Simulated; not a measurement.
# Be4Se4, a composed functional: a self-consistent calculation at fixed positions

Program: an electronic-structure code (development build), plane waves with its own PAW datasets. The cell is disordered. It was generated, and needn't be a real material.

## Input

Lengths are in Å, energies in eV and positions fractional. Keys for the starting density, mixing and convergence are left out.

```yaml
crystal:
  lattice:
    - [4.757822, -0.295385, -0.022618]
    - [-0.341786, 5.065002, -0.429393]
    - [0.707568, 0.456047, 5.379089]
  atoms:
    - { symbol: Be, position: [0.716207, 0.279145, 0.784088] }
    - { symbol: Be, position: [0.677833, 0.15185, 0.360556] }
    - { symbol: Be, position: [0.478238, 0.854297, 0.689603] }
    - { symbol: Be, position: [0.805407, 0.603266, 0.462086] }
    - { symbol: Se, position: [0.176553, 0.970684, 0.270322] }
    - { symbol: Se, position: [0.238182, 0.398644, 0.570004] }
    - { symbol: Se, position: [0.962372, 0.870998, 0.834765] }
    - { symbol: Se, position: [0.504281, 0.591302, 0.102964] }
kpoints:
  mp_grid: { grid: [4, 4, 4], shift: [0.0, 0.0, 0.5] }
magnetization:
  spin_polarized: false
scf:
  occupations: { method: gaussian, width: 0.2995 }
  lower_state_search: "off"
hamiltonian:
  pseudopotentials: { kind: paw }
  xc: { exchange: rpbe, correlation: pbe }
basis:
  ecutwfc: 420
```

## Result

- Free energy: -22271.1942 eV per cell, -2783.8993 eV per atom (its zero depends on the PAW datasets)
- Energy extrapolated to zero smearing: -22271.1253 eV per cell
- Valence electrons: 72
- k-points at the start of the run: 32
- Spin: not polarised

Electrons near each atom are the smooth valence density's integral over a sphere (radii in Å: Be 1.31, Se 1.40). The spheres may overlap, only waves up to 11 Å⁻¹ are summed, and the values aren't ionic charges.

| Atom | Electrons |
|---|---|
| Be 1 | 1.56 |
| Be 2 | 1.50 |
| Be 3 | 1.70 |
| Be 4 | 1.71 |
| Se 5 | 14.99 |
| Se 6 | 14.94 |
| Se 7 | 14.96 |
| Se 8 | 14.92 |

Long-wave Fourier components of the smooth valence density, as its integral over the cell times exp(-iG·r), in electrons:

| h k l | d, Å | Re | Im |
|---|---|---|---|
| 0 0 1 | 5.405 | 1.40 | -3.08 |
| 0 1 0 | 5.053 | 0.63 | 11.2 |
| 1 0 0 | 4.694 | 5.08 | -18.8 |
| 1 0 1 | 3.775 | -13.0 | 24.9 |
| 0 1 1 | 3.704 | 5.03 | 13.0 |
| 1 -1 0 | 3.682 | 28.6 | -2.07 |
| 0 1 -1 | 3.679 | 1.99 | 18.0 |
| 1 0 -1 | 3.351 | 2.80 | 1.19 |
| 1 1 0 | 3.238 | 14.5 | 2.61 |
| 1 -1 1 | 3.177 | 0.76 | -4.11 |
| 1 -1 -1 | 2.924 | 12.5 | -6.45 |
| 1 1 1 | 2.891 | -7.41 | -16.0 |
| 0 0 2 | 2.703 | -5.63 | -5.88 |
| 1 1 -1 | 2.677 | 36.3 | 3.44 |

This state isn't known to be the ground state.
